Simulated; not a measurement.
# K2OsBr6, PBE: a self-consistent calculation at fixed positions

Program: an electronic-structure code (development build), plane waves with its own PAW datasets. The cell is a slab in vacuum. It was generated, and needn't be a real material.

## Input

Lengths are in Å, energies in eV and positions fractional. Keys for the starting density, mixing and convergence are left out.

```yaml
crystal:
  lattice:
    - [7.467756, 0.0, 0.0]
    - [-3.658795, 6.358444, 0.0]
    - [0.0, 0.0, 20.18835491]
  atoms:
    - { symbol: K, position: [0.510699, 0.501902, 0.56176747] }
    - { symbol: K, position: [0.85188, 0.186003, 0.4210348] }
    - { symbol: Os, position: [0.179434, 0.857632, 0.48598298] }
    - { symbol: Br, position: [0.480837, 0.031778, 0.57337587] }
    - { symbol: Br, position: [0.314716, 0.154827, 0.42335307] }
    - { symbol: Br, position: [0.817157, 0.632349, 0.42440706] }
    - { symbol: Br, position: [0.008663, 0.536101, 0.5789652] }
    - { symbol: Br, position: [0.001811, 0.011805, 0.5709689] }
    - { symbol: Br, position: [0.325178, 0.707644, 0.42123456] }
kpoints:
  mp_grid: { grid: [3, 3, 1], shift: [0.0, 0.0, 0.0] }
magnetization:
  spin_polarized: false
scf:
  occupations: { method: fermi_dirac }
  lower_state_search: "off"
hamiltonian:
  pseudopotentials: { kind: paw }
  xc: pbe
efield:
  axis: 3
  dipole_correction: true
basis:
  ecutwfc: 420
```

## Result

- Free energy: -31165.5804 eV per cell, -3462.8423 eV per atom (its zero depends on the PAW datasets)
- Energy extrapolated to zero smearing: -31165.4116 eV per cell
- Valence electrons: 76
- k-points at the start of the run: 5
- Spin: not polarised

Electrons near each atom are the smooth valence density's integral over a sphere (radii in Å: K 1.40, Os 1.40, Br 1.40). The spheres may overlap, only waves up to 11 Å⁻¹ are summed, and the values aren't ionic charges.

| Atom | Electrons |
|---|---|
| K 1 | 7.78 |
| K 2 | 7.77 |
| Os 3 | 14.73 |
| Br 4 | 6.02 |
| Br 5 | 6.25 |
| Br 6 | 6.04 |
| Br 7 | 6.00 |
| Br 8 | 6.01 |
| Br 9 | 6.22 |

Long-wave Fourier components of the smooth valence density, as its integral over the cell times exp(-iG·r), in electrons:

| h k l | d, Å | Re | Im |
|---|---|---|---|
| 0 0 1 | 20.188 | -68.3 | -2.46 |
| 0 0 2 | 10.094 | 48.0 | 4.04 |
| 0 0 3 | 6.729 | -22.4 | -4.28 |
| 1 0 0 | 6.473 | 6.41 | -12.3 |
| 1 -1 0 | 6.406 | -6.65 | -15.3 |
| 0 1 0 | 6.358 | 7.71 | 8.87 |
| 1 0 1 | 6.164 | -6.30 | 10.5 |
| 1 0 -1 | 6.164 | -5.50 | 13.4 |
| 1 -1 1 | 6.106 | 6.36 | 16.7 |
| 1 -1 -1 | 6.106 | 5.64 | 12.8 |
| 0 1 1 | 6.065 | -7.35 | -10.4 |
| 0 1 -1 | 6.065 | -7.68 | -7.27 |
| 1 0 2 | 5.449 | 5.47 | -8.22 |
| 1 0 -2 | 5.449 | 3.80 | -14.2 |

This state isn't known to be the ground state.
